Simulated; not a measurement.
# B6Th, PBE0: a self-consistent calculation at fixed positions

Program: an electronic-structure code (development build), plane waves with its own PAW datasets. The cell is strained, with displaced atoms. It was generated, and needn't be a real material.

## Input

Lengths are in Å, energies in eV and positions fractional. Keys for the starting density, mixing and convergence are left out.

```yaml
crystal:
  lattice:
    - [4.184316, -0.014422, 0.058924]
    - [-0.014422, 4.225058, -0.037942]
    - [0.058924, -0.037942, 4.087457]
  atoms:
    - { symbol: B, position: [0.210068, 0.519826, 0.488786] }
    - { symbol: B, position: [0.511408, 0.188719, 0.505862] }
    - { symbol: B, position: [0.767179, 0.485711, 0.492953] }
    - { symbol: B, position: [0.497697, 0.764186, 0.493516] }
    - { symbol: B, position: [0.492527, 0.462791, 0.203329] }
    - { symbol: B, position: [0.470985, 0.471419, 0.811973] }
    - { symbol: Th, position: [0.981543, 0.998421, 0.999727] }
kpoints:
  mp_grid: { grid: [3, 3, 3], shift: [0, 0, 0] }
magnetization:
  spin_polarized: false
scf:
  occupations: { method: methfessel_paxton, width: 0.0415 }
hamiltonian:
  pseudopotentials: { kind: paw }
  xc: pbe0
basis:
  ecutwfc: 420
```

## Result

The hybrid ran on the mesh above. Its free energy and density were then corrected to a 4×4×5 mesh, by adding the change that a PBE run showed between the two meshes.

- Free energy: -14171.0157 eV per cell, -2024.4308 eV per atom (its zero depends on the PAW datasets)
- Valence electrons: 30
- k-points at the start of the run: 14
- Spin: not polarised

Electrons near each atom are the smooth valence density's integral over a sphere (radii in Å: B 1.15, Th 1.40). The spheres may overlap, only waves up to 11 Å⁻¹ are summed, and the values aren't ionic charges.

| Atom | Electrons |
|---|---|
| B 1 | 3.62 |
| B 2 | 3.58 |
| B 3 | 3.72 |
| B 4 | 3.74 |
| B 5 | 3.89 |
| B 6 | 3.64 |
| Th 7 | 8.42 |

Long-wave Fourier components of the smooth valence density, as its integral over the cell times exp(-iG·r), in electrons:

| h k l | d, Å | Re | Im |
|---|---|---|---|
| 0 1 0 | 4.224 | -0.80 | -0.59 |
| 1 0 0 | 4.183 | -1.15 | 0.44 |
| 0 0 1 | 4.086 | -0.51 | -0.31 |
| 1 -1 0 | 2.982 | 4.89 | 0.22 |
| 1 0 1 | 2.965 | 5.10 | 0.23 |
| 0 1 -1 | 2.964 | 4.80 | -0.59 |
| 1 1 0 | 2.963 | 5.53 | 1.27 |
| 0 1 1 | 2.911 | 4.66 | -0.11 |
| 1 0 -1 | 2.882 | 4.54 | 0.09 |
| 1 -1 1 | 2.447 | 3.95 | 0.11 |
| 1 1 1 | 2.407 | 3.07 | 0.48 |
| 1 1 -1 | 2.390 | 3.21 | 0.62 |
| 1 -1 -1 | 2.372 | 3.71 | 0.12 |
| 0 2 0 | 2.112 | 2.77 | 0.16 |

This state isn't known to be the ground state.
